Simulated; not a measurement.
# NGd3In, PBE: a self-consistent calculation at fixed positions

Program: an electronic-structure code (development build), plane waves with its own PAW datasets. The cell is a known structure type with other elements put in, then strained and with its atoms displaced. It was generated, and needn't be a real material.

## Input

Lengths are in Å, energies in eV and positions fractional. Keys for the starting density, mixing and convergence are left out.

```yaml
crystal:
  lattice:
    - [4.910663, -0.018405, -0.00085]
    - [-0.018405, 4.943117, 0.003369]
    - [-0.00085, 0.003369, 4.976872]
  atoms:
    - { symbol: "N", position: [0.500932, 0.501856, 0.493358] }
    - { symbol: Gd, position: [0.495641, 0.50822, 0.005013] }
    - { symbol: Gd, position: [0.00821, 0.502684, 0.511661] }
    - { symbol: Gd, position: [0.497517, 0.008096, 0.497857] }
    - { symbol: In, position: [0.997409, 0.993094, 0.995866] }
kpoints:
  mp_grid: { grid: [4, 4, 4], shift: [0.5, 0.5, 0.0] }
magnetization:
  spin_polarized: false
scf:
  occupations: { method: fermi_dirac }
  lower_state_search: "off"
hamiltonian:
  pseudopotentials: { kind: paw }
  xc: pbe
basis:
  ecutwfc: 420
```

## Result

- Free energy: -33962.0244 eV per cell, -6792.4049 eV per atom (its zero depends on the PAW datasets)
- Energy extrapolated to zero smearing: -33960.8222 eV per cell
- Valence electrons: 72
- k-points at the start of the run: 32
- Spin: not polarised

Electrons near each atom are the smooth valence density's integral over a sphere (radii in Å: N 1.02, Gd 1.40, In 1.40). The spheres may overlap, only waves up to 11 Å⁻¹ are summed, and the values aren't ionic charges.

| Atom | Electrons |
|---|---|
| N 1 | 4.79 |
| Gd 2 | 15.88 |
| Gd 3 | 15.89 |
| Gd 4 | 15.88 |
| In 5 | 11.50 |

Long-wave Fourier components of the smooth valence density, as its integral over the cell times exp(-iG·r), in electrons:

| h k l | d, Å | Re | Im |
|---|---|---|---|
| 0 0 1 | 4.977 | -8.26 | 0.49 |
| 0 1 0 | 4.943 | -8.28 | 0.76 |
| 1 0 0 | 4.911 | -8.27 | -1.16 |
| 0 1 1 | 3.510 | 0.63 | 1.09 |
| 0 1 -1 | 3.505 | 0.66 | 1.60 |
| 1 -1 0 | 3.497 | 0.64 | 0.35 |
| 1 0 -1 | 3.496 | 0.67 | -1.19 |
| 1 0 1 | 3.495 | 0.73 | 2.37 |
| 1 1 0 | 3.471 | 0.66 | 1.39 |
| 1 -1 -1 | 2.863 | 34.1 | 1.78 |
| 1 -1 1 | 2.860 | 34.0 | 0.03 |
| 1 1 1 | 2.848 | 33.8 | -1.67 |
| 1 1 -1 | 2.846 | 34.0 | 0.07 |
| 0 0 2 | 2.488 | 35.4 | -1.03 |

This state isn't known to be the ground state.
